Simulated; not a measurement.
# Pd2Cu2Se10Y2, PBE: a self-consistent calculation at fixed positions

Program: an electronic-structure code (development build), plane waves with its own PAW datasets. The cell is a known structure type with other elements put in, then strained and with its atoms displaced. It was generated, and needn't be a real material.

## Input

Lengths are in Å, energies in eV and positions fractional. Keys for the starting density, mixing and convergence are left out.

```yaml
crystal:
  lattice:
    - [6.23371, -0.046965, 0.078548]
    - [-0.055548, 7.277844, -0.133833]
    - [-1.821974, -0.144865, 8.149694]
  atoms:
    - { symbol: Pd, position: [0.487338, 0.017116, 0.491334] }
    - { symbol: Pd, position: [0.507876, 0.518393, 0.50982] }
    - { symbol: Cu, position: [0.120376, 0.231339, 0.621174] }
    - { symbol: Cu, position: [0.886832, 0.756704, 0.409778] }
    - { symbol: Se, position: [0.724144, 0.256067, 0.62136] }
    - { symbol: Se, position: [0.243324, 0.732714, 0.368211] }
    - { symbol: Se, position: [0.719605, 0.24602, 0.896664] }
    - { symbol: Se, position: [0.252509, 0.750623, 0.104947] }
    - { symbol: Se, position: [0.038028, 0.763837, 0.676116] }
    - { symbol: Se, position: [0.962488, 0.239055, 0.324517] }
    - { symbol: Se, position: [0.324122, 0.994289, 0.723236] }
    - { symbol: Se, position: [0.665329, 0.469519, 0.277447] }
    - { symbol: Se, position: [0.699629, 0.998559, 0.301257] }
    - { symbol: Se, position: [0.28921, 0.515782, 0.713965] }
    - { symbol: "Y", position: [0.258775, 0.240168, 0.060594] }
    - { symbol: "Y", position: [0.713927, 0.74073, 0.964666] }
kpoints:
  mp_grid: { grid: [3, 3, 3], shift: [0.0, 0.5, 0.5] }
magnetization:
  spin_polarized: false
scf:
  occupations: { method: fermi_dirac }
  lower_state_search: "off"
hamiltonian:
  pseudopotentials: { kind: paw }
  xc: pbe
basis:
  ecutwfc: 420
```

## Result

- Free energy: -89587.3141 eV per cell, -5599.2071 eV per atom (its zero depends on the PAW datasets)
- Energy extrapolated to zero smearing: -89587.1537 eV per cell
- Valence electrons: 256
- k-points at the start of the run: 14
- Spin: not polarised

Electrons near each atom are the smooth valence density's integral over a sphere (radii in Å: Pd 1.40, Cu 1.40, Se 1.40, Y 1.40). The spheres may overlap, only waves up to 11 Å⁻¹ are summed, and the values aren't ionic charges.

| Atom | Electrons |
|---|---|
| Pd 1 | 17.62 |
| Pd 2 | 17.53 |
| Cu 3 | 18.78 |
| Cu 4 | 18.94 |
| Se 5 | 15.30 |
| Se 6 | 15.29 |
| Se 7 | 14.99 |
| Se 8 | 15.08 |
| Se 9 | 15.17 |
| Se 10 | 15.09 |
| Se 11 | 15.25 |
| Se 12 | 15.12 |
| Se 13 | 15.34 |
| Se 14 | 15.16 |
| Y 15 | 8.60 |
| Y 16 | 8.58 |

Long-wave Fourier components of the smooth valence density, as its integral over the cell times exp(-iG·r), in electrons:

| h k l | d, Å | Re | Im |
|---|---|---|---|
| 0 0 1 | 8.168 | -67.9 | 1.03 |
| 0 1 0 | 7.273 | 3.78 | -0.58 |
| 1 0 0 | 6.099 | -6.75 | -2.51 |
| 0 1 -1 | 5.536 | -26.5 | -1.74 |
| 1 0 -1 | 5.457 | -28.8 | -1.49 |
| 0 1 1 | 5.333 | 21.1 | -0.64 |
| 1 -1 0 | 4.727 | -21.8 | -5.10 |
| 1 1 0 | 4.622 | 29.3 | 4.68 |
| 1 0 1 | 4.465 | 26.8 | -2.44 |
| 1 1 -1 | 4.375 | 6.49 | -0.07 |
| 1 -1 -1 | 4.355 | -15.7 | 2.00 |
| 0 0 2 | 4.084 | -7.89 | -1.38 |
| 1 -1 1 | 3.870 | 4.05 | 0.96 |
| 1 0 -2 | 3.772 | 29.4 | 9.62 |

This state isn't known to be the ground state.
